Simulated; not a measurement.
# La4S4F4, PBE: a self-consistent calculation at fixed positions

Program: an electronic-structure code (development build), plane waves with its own PAW datasets. The cell is strained, with displaced atoms. It was generated, and needn't be a real material.

## Input

Lengths are in Å, energies in eV and positions fractional. Keys for the starting density, mixing and convergence are left out.

```yaml
crystal:
  lattice:
    - [8.158688, -0.025423, 0.028001]
    - [-0.012712, 4.124228, -0.054678]
    - [0.02425, -0.094705, 7.057424]
  atoms:
    - { symbol: La, position: [0.102316, 0.273591, 0.225466] }
    - { symbol: La, position: [0.612786, 0.230936, 0.235288] }
    - { symbol: La, position: [0.364486, 0.754388, 0.753656] }
    - { symbol: La, position: [0.887966, 0.765962, 0.762001] }
    - { symbol: S, position: [0.134372, 0.265977, 0.656304] }
    - { symbol: S, position: [0.619717, 0.259935, 0.643798] }
    - { symbol: S, position: [0.362142, 0.755936, 0.338409] }
    - { symbol: S, position: [0.885753, 0.76576, 0.338] }
    - { symbol: F, position: [0.371152, 0.234769, 0.016958] }
    - { symbol: F, position: [0.877013, 0.288441, 0.012504] }
    - { symbol: F, position: [0.129525, 0.732491, 0.005213] }
    - { symbol: F, position: [0.629004, 0.719084, 0.994832] }
kpoints:
  mp_grid: { grid: [3, 5, 3], shift: [0.5, 0.5, 0.0] }
magnetization:
  spin_polarized: false
scf:
  occupations: { method: fermi_dirac }
  lower_state_search: "off"
hamiltonian:
  pseudopotentials: { kind: paw }
  xc: pbe
basis:
  ecutwfc: 420
```

## Result

- Free energy: -31867.5142 eV per cell, -2655.6262 eV per atom (its zero depends on the PAW datasets)
- Energy extrapolated to zero smearing: -31867.5141 eV per cell
- Valence electrons: 96
- k-points at the start of the run: 23
- Spin: not polarised

Electrons near each atom are the smooth valence density's integral over a sphere (radii in Å: La 1.40, S 1.32, F 0.96). The spheres may overlap, only waves up to 11 Å⁻¹ are summed, and the values aren't ionic charges.

| Atom | Electrons |
|---|---|
| La 1 | 8.16 |
| La 2 | 8.08 |
| La 3 | 8.10 |
| La 4 | 8.06 |
| S 5 | 5.42 |
| S 6 | 5.36 |
| S 7 | 5.38 |
| S 8 | 5.42 |
| F 9 | 6.69 |
| F 10 | 6.71 |
| F 11 | 6.71 |
| F 12 | 6.68 |

Long-wave Fourier components of the smooth valence density, as its integral over the cell times exp(-iG·r), in electrons:

| h k l | d, Å | Re | Im |
|---|---|---|---|
| 1 0 0 | 8.158 | 1.66 | -1.64 |
| 0 0 1 | 7.055 | 18.0 | -1.65 |
| 1 0 1 | 5.354 | 1.74 | -0.21 |
| 1 0 -1 | 5.319 | 0.29 | 0.31 |
| 0 1 0 | 4.123 | -2.30 | 0.14 |
| 2 0 0 | 4.079 | 1.71 | 0.12 |
| 1 -1 0 | 3.689 | -2.63 | -1.31 |
| 1 1 0 | 3.671 | -0.96 | 0.51 |
| 0 1 -1 | 3.602 | 7.39 | -0.21 |
| 2 0 1 | 3.542 | -7.74 | -2.49 |
| 0 0 2 | 3.528 | -1.69 | -4.01 |
| 2 0 -1 | 3.521 | 7.05 | 1.77 |
| 0 1 1 | 3.519 | -12.3 | -0.30 |
| 1 -1 1 | 3.306 | 0.04 | 0.41 |

This state isn't known to be the ground state.
